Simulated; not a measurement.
# O6BReSr2, r2SCAN: a self-consistent calculation at fixed positions

Program: an electronic-structure code (development build), plane waves with its own PAW datasets. The cell is a known structure type with other elements put in, at an estimated volume. It was generated, and needn't be a real material.

## Input

Lengths are in Å, energies in eV and positions fractional. Keys for the starting density, mixing and convergence are left out.

```yaml
crystal:
  lattice:
    - [0.0, 5.527805, 0.0]
    - [5.527805, 0.0, 0.0]
    - [2.763903, 2.763903, -3.950576]
  atoms:
    - { symbol: O, position: [0.2282, 0.2897, 0.0] }
    - { symbol: O, position: [0.2897, 0.7718, 0.0] }
    - { symbol: O, position: [0.7718, 0.7103, 0.0] }
    - { symbol: O, position: [0.7103, 0.2282, 0.0] }
    - { symbol: B, position: [0.0, 0.0, 0.0] }
    - { symbol: Re, position: [0.5, 0.5, 0.0] }
    - { symbol: Sr, position: [0.75, 0.25, 0.5] }
    - { symbol: Sr, position: [0.25, 0.75, 0.5] }
    - { symbol: O, position: [0.2575, 0.2575, 0.485] }
    - { symbol: O, position: [0.7425, 0.7425, 0.515] }
kpoints:
  mp_grid: { grid: [4, 4, 5], shift: [0.0, 0.0, 0.0] }
magnetization:
  spin_polarized: false
scf:
  occupations: { method: methfessel_paxton, width: 0.1111 }
  lower_state_search: "off"
hamiltonian:
  pseudopotentials: { kind: paw }
  xc: r2scan
basis:
  ecutwfc: 500
```

## Result

- Free energy: -21561.8783 eV per cell, -2156.1878 eV per atom (its zero depends on the PAW datasets)
- Energy extrapolated to zero smearing: -21561.8774 eV per cell
- Valence electrons: 74
- k-points at the start of the run: 42
- Spin: not polarised

Electrons near each atom are the smooth valence density's integral over a sphere (radii in Å: O 0.95, B 1.15, Re 1.40, Sr 1.40). The spheres may overlap, only waves up to 11 Å⁻¹ are summed, and the values aren't ionic charges.

| Atom | Electrons |
|---|---|
| O 1 | 5.75 |
| O 2 | 5.74 |
| O 3 | 5.75 |
| O 4 | 5.74 |
| B 5 | 2.04 |
| Re 6 | 14.87 |
| Sr 7 | 8.04 |
| Sr 8 | 8.04 |
| O 9 | 5.73 |
| O 10 | 5.73 |

Long-wave Fourier components of the smooth valence density, as its integral over the cell times exp(-iG·r), in electrons:

| h k l | d, Å | Re | Im |
|---|---|---|---|
| 0 1 0 | 4.529 | -10.8 | 0.00 |
| 0 1 1 | 4.529 | -10.8 | 0.00 |
| 1 0 0 | 4.529 | -10.8 | 0.00 |
| 1 0 1 | 4.529 | -10.8 | 0.00 |
| 0 0 1 | 3.951 | 9.88 | 0.00 |
| 1 -1 0 | 3.909 | 9.05 | 0.00 |
| 1 1 1 | 3.909 | 9.06 | 0.00 |
| 1 -1 1 | 2.779 | 7.55 | 0.00 |
| 1 -1 -1 | 2.779 | 7.55 | 0.00 |
| 1 1 0 | 2.779 | 7.55 | 0.00 |
| 1 1 2 | 2.779 | 7.55 | 0.00 |
| 0 2 1 | 2.764 | 9.42 | 0.00 |
| 2 0 1 | 2.764 | 9.42 | 0.00 |
| 0 1 2 | 2.378 | -5.23 | 0.00 |

This state isn't known to be the ground state.
